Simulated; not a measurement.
# Pb2Au4O8, PBE: a self-consistent calculation at fixed positions

Program: an electronic-structure code (development build), plane waves with its own PAW datasets. The cell is a known structure type with other elements put in, then strained and with its atoms displaced. It was generated, and needn't be a real material.

## Input

Lengths are in Å, energies in eV and positions fractional. Keys for the starting density, mixing and convergence are left out.

```yaml
crystal:
  lattice:
    - [6.20798, 0.001544, 0.002202]
    - [-2.876995, 6.137901, -0.012369]
    - [-1.81439, -1.652938, 5.090187]
  atoms:
    - { symbol: Pb, position: [0.760321, 0.86346, 0.144529] }
    - { symbol: Pb, position: [0.255902, 0.138696, 0.853911] }
    - { symbol: Au, position: [0.996799, 0.498863, 0.486704] }
    - { symbol: Au, position: [0.489473, 0.999883, 0.494536] }
    - { symbol: Au, position: [0.007811, 0.514488, 0.99493] }
    - { symbol: Au, position: [0.494848, 0.480999, 0.509525] }
    - { symbol: O, position: [0.610203, 0.292385, 0.357076] }
    - { symbol: O, position: [0.403991, 0.715417, 0.663973] }
    - { symbol: O, position: [0.348247, 0.507252, 0.120105] }
    - { symbol: O, position: [0.653501, 0.492488, 0.855974] }
    - { symbol: O, position: [0.174878, 0.857752, 0.181777] }
    - { symbol: O, position: [0.830522, 0.148685, 0.812293] }
    - { symbol: O, position: [0.122676, 0.271414, 0.472715] }
    - { symbol: O, position: [0.863338, 0.73106, 0.52392] }
kpoints:
  mp_grid: { grid: [4, 3, 4], shift: [0.0, 0.5, 0.5] }
magnetization:
  spin_polarized: false
scf:
  occupations: { method: fermi_dirac }
  lower_state_search: "off"
hamiltonian:
  pseudopotentials: { kind: paw }
  xc: pbe
basis:
  ecutwfc: 420
```

## Result

- Free energy: -80933.0815 eV per cell, -5780.9344 eV per atom (its zero depends on the PAW datasets)
- Energy extrapolated to zero smearing: -80932.9802 eV per cell
- Valence electrons: 152
- k-points at the start of the run: 24
- Spin: not polarised

Electrons near each atom are the smooth valence density's integral over a sphere (radii in Å: Pb 1.40, Au 1.40, O 0.95). The spheres may overlap, only waves up to 11 Å⁻¹ are summed, and the values aren't ionic charges.

| Atom | Electrons |
|---|---|
| Pb 1 | 11.83 |
| Pb 2 | 11.82 |
| Au 3 | 18.18 |
| Au 4 | 18.17 |
| Au 5 | 18.09 |
| Au 6 | 18.51 |
| O 7 | 5.69 |
| O 8 | 5.58 |
| O 9 | 5.59 |
| O 10 | 5.73 |
| O 11 | 5.68 |
| O 12 | 5.57 |
| O 13 | 5.63 |
| O 14 | 5.57 |

Long-wave Fourier components of the smooth valence density, as its integral over the cell times exp(-iG·r), in electrons:

| h k l | d, Å | Re | Im |
|---|---|---|---|
| 0 1 0 | 5.835 | -26.1 | -0.71 |
| 1 -1 0 | 5.390 | -11.1 | -3.61 |
| 1 0 0 | 5.105 | -1.83 | -1.35 |
| 0 0 1 | 5.088 | -23.3 | 0.60 |
| 1 0 -1 | 4.727 | 20.5 | 1.75 |
| 0 1 -1 | 4.609 | -4.24 | 4.97 |
| 1 -1 -1 | 4.025 | 5.80 | 0.03 |
| 1 -1 1 | 3.442 | 6.63 | 3.36 |
| 1 1 -1 | 3.400 | -12.7 | 0.32 |
| 0 1 1 | 3.354 | 13.0 | 2.26 |
| 1 -2 0 | 3.348 | 3.95 | 2.25 |
| 1 1 0 | 3.146 | -21.8 | 1.93 |
| 1 0 1 | 3.025 | 22.2 | -3.03 |
| 2 -1 -1 | 2.998 | -26.3 | -1.11 |

This state isn't known to be the ground state.
